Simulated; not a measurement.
# Zn4Lu2, r2SCAN: a self-consistent calculation at fixed positions

Program: an electronic-structure code (development build), plane waves with its own PAW datasets. The cell is a known structure type with other elements put in, at an estimated volume, with no exact symmetry. It was generated, and needn't be a real material.

## Input

Lengths are in Å, energies in eV and positions fractional. Keys for the starting density, mixing and convergence are left out.

```yaml
crystal:
  lattice:
    - [-0.00544627, 3.95401506, 3.7580991]
    - [3.96333415, 0.00061028, 3.75204255]
    - [3.8224027, 3.80702606, 0.14154172]
  atoms:
    - { symbol: Zn, position: [0.623537, 0.618028, 0.633648] }
    - { symbol: Zn, position: [0.125089, 0.62177, 0.618449] }
    - { symbol: Zn, position: [0.623849, 0.627227, 0.113168] }
    - { symbol: Zn, position: [0.60936, 0.131851, 0.629991] }
    - { symbol: Lu, position: [0.993119, 0.000408, 0.010144] }
    - { symbol: Lu, position: [0.256592, 0.246332, 0.261351] }
kpoints:
  mp_grid: { grid: [4, 4, 4], shift: [0.0, 0.0, 0.0] }
magnetization:
  spin_polarized: false
scf:
  occupations: { method: fermi_dirac }
  lower_state_search: "off"
hamiltonian:
  pseudopotentials: { kind: paw }
  xc: r2scan
basis:
  ecutwfc: 500
```

## Result

- Free energy: -42792.0421 eV per cell, -7132.0070 eV per atom (its zero depends on the PAW datasets)
- Energy extrapolated to zero smearing: -42791.9784 eV per cell
- Valence electrons: 98
- k-points at the start of the run: 36
- Spin: not polarised

Electrons near each atom are the smooth valence density's integral over a sphere (radii in Å: Zn 1.40, Lu 1.40). The spheres may overlap, only waves up to 11 Å⁻¹ are summed, and the values aren't ionic charges.

| Atom | Electrons |
|---|---|
| Zn 1 | 11.38 |
| Zn 2 | 11.38 |
| Zn 3 | 11.40 |
| Zn 4 | 11.38 |
| Lu 5 | 22.87 |
| Lu 6 | 22.87 |

Long-wave Fourier components of the smooth valence density, as its integral over the cell times exp(-iG·r), in electrons:

| h k l | d, Å | Re | Im |
|---|---|---|---|
| 1 1 1 | 4.463 | 9.30 | 4.69 |
| 1 0 0 | 4.463 | 4.65 | -6.27 |
| 0 1 0 | 4.453 | 6.13 | -7.03 |
| 0 0 1 | 4.242 | 5.53 | -6.59 |
| 0 1 1 | 3.892 | 0.61 | -0.40 |
| 1 0 1 | 3.876 | -0.85 | 1.78 |
| 1 1 0 | 3.680 | -0.28 | 1.15 |
| 1 -1 0 | 2.801 | 32.8 | -1.40 |
| 1 2 1 | 2.725 | 32.1 | -0.61 |
| 2 1 1 | 2.724 | 32.0 | -0.77 |
| 1 1 2 | 2.695 | 31.7 | -3.89 |
| 1 0 -1 | 2.626 | 31.2 | 4.51 |
| 0 1 -1 | 2.617 | 31.2 | 3.81 |
| 0 2 1 | 2.374 | 25.5 | 23.6 |

This state isn't known to be the ground state.
